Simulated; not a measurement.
# Yb4Te4, PBE: a self-consistent calculation at fixed positions

Program: an electronic-structure code (development build), plane waves with its own PAW datasets. The cell is disordered. It was generated, and needn't be a real material.

## Input

Lengths are in Å, energies in eV and positions fractional. Keys for the starting density, mixing and convergence are left out.

```yaml
crystal:
  lattice:
    - [6.660446, -0.396535, 0.099684]
    - [0.627871, 6.351183, 0.431682]
    - [-0.119638, 0.049932, 6.108576]
  atoms:
    - { symbol: Yb, position: [0.829384, 0.071208, 0.44706] }
    - { symbol: Yb, position: [0.639585, 0.214165, 0.944293] }
    - { symbol: Yb, position: [0.423048, 0.74479, 0.12862] }
    - { symbol: Yb, position: [0.932129, 0.555976, 0.638047] }
    - { symbol: Te, position: [0.388637, 0.439418, 0.554225] }
    - { symbol: Te, position: [0.871131, 0.598134, 0.138229] }
    - { symbol: Te, position: [0.193888, 0.330209, 0.030456] }
    - { symbol: Te, position: [0.042627, 0.948328, 0.898] }
kpoints:
  mp_grid: { grid: [3, 3, 3], shift: [0.0, 0.0, 0.5] }
magnetization:
  spin_polarized: false
scf:
  occupations: { method: fermi_dirac }
  lower_state_search: "off"
hamiltonian:
  pseudopotentials: { kind: paw }
  xc: pbe
basis:
  ecutwfc: 420
```

## Result

- Free energy: -83102.8038 eV per cell, -10387.8505 eV per atom (its zero depends on the PAW datasets)
- Energy extrapolated to zero smearing: -83102.6214 eV per cell
- Valence electrons: 160
- k-points at the start of the run: 14
- Spin: not polarised

Electrons near each atom are the smooth valence density's integral over a sphere (radii in Å: Yb 1.40, Te 1.40). The spheres may overlap, only waves up to 11 Å⁻¹ are summed, and the values aren't ionic charges.

| Atom | Electrons |
|---|---|
| Yb 1 | 22.00 |
| Yb 2 | 22.08 |
| Yb 3 | 22.01 |
| Yb 4 | 22.07 |
| Te 5 | 14.11 |
| Te 6 | 14.24 |
| Te 7 | 14.22 |
| Te 8 | 14.23 |

Long-wave Fourier components of the smooth valence density, as the integral over the cell of the density times exp(-iG·r), in electrons:

| h k l | d, Å | Re | Im |
|---|---|---|---|
| 1 0 0 | 6.667 | 14.4 | 18.8 |
| 0 1 0 | 6.374 | -14.7 | -6.34 |
| 0 0 1 | 6.093 | 21.3 | 0.97 |
| 1 1 0 | 4.703 | 12.0 | 20.1 |
| 0 1 1 | 4.577 | 22.4 | -5.27 |
| 1 -1 0 | 4.517 | -10.9 | 8.82 |
| 1 0 -1 | 4.516 | -13.2 | -30.1 |
| 1 0 1 | 4.480 | -19.4 | 1.28 |
| 0 1 -1 | 4.250 | -8.52 | 6.63 |
| 1 1 1 | 3.814 | -16.5 | -17.7 |
| 1 -1 -1 | 3.733 | -36.2 | -11.1 |
| 1 1 -1 | 3.638 | 17.4 | -12.1 |
| 1 -1 1 | 3.532 | 16.2 | -13.5 |
| 2 0 0 | 3.334 | 10.9 | 33.6 |

This state isn't known to be the ground state.
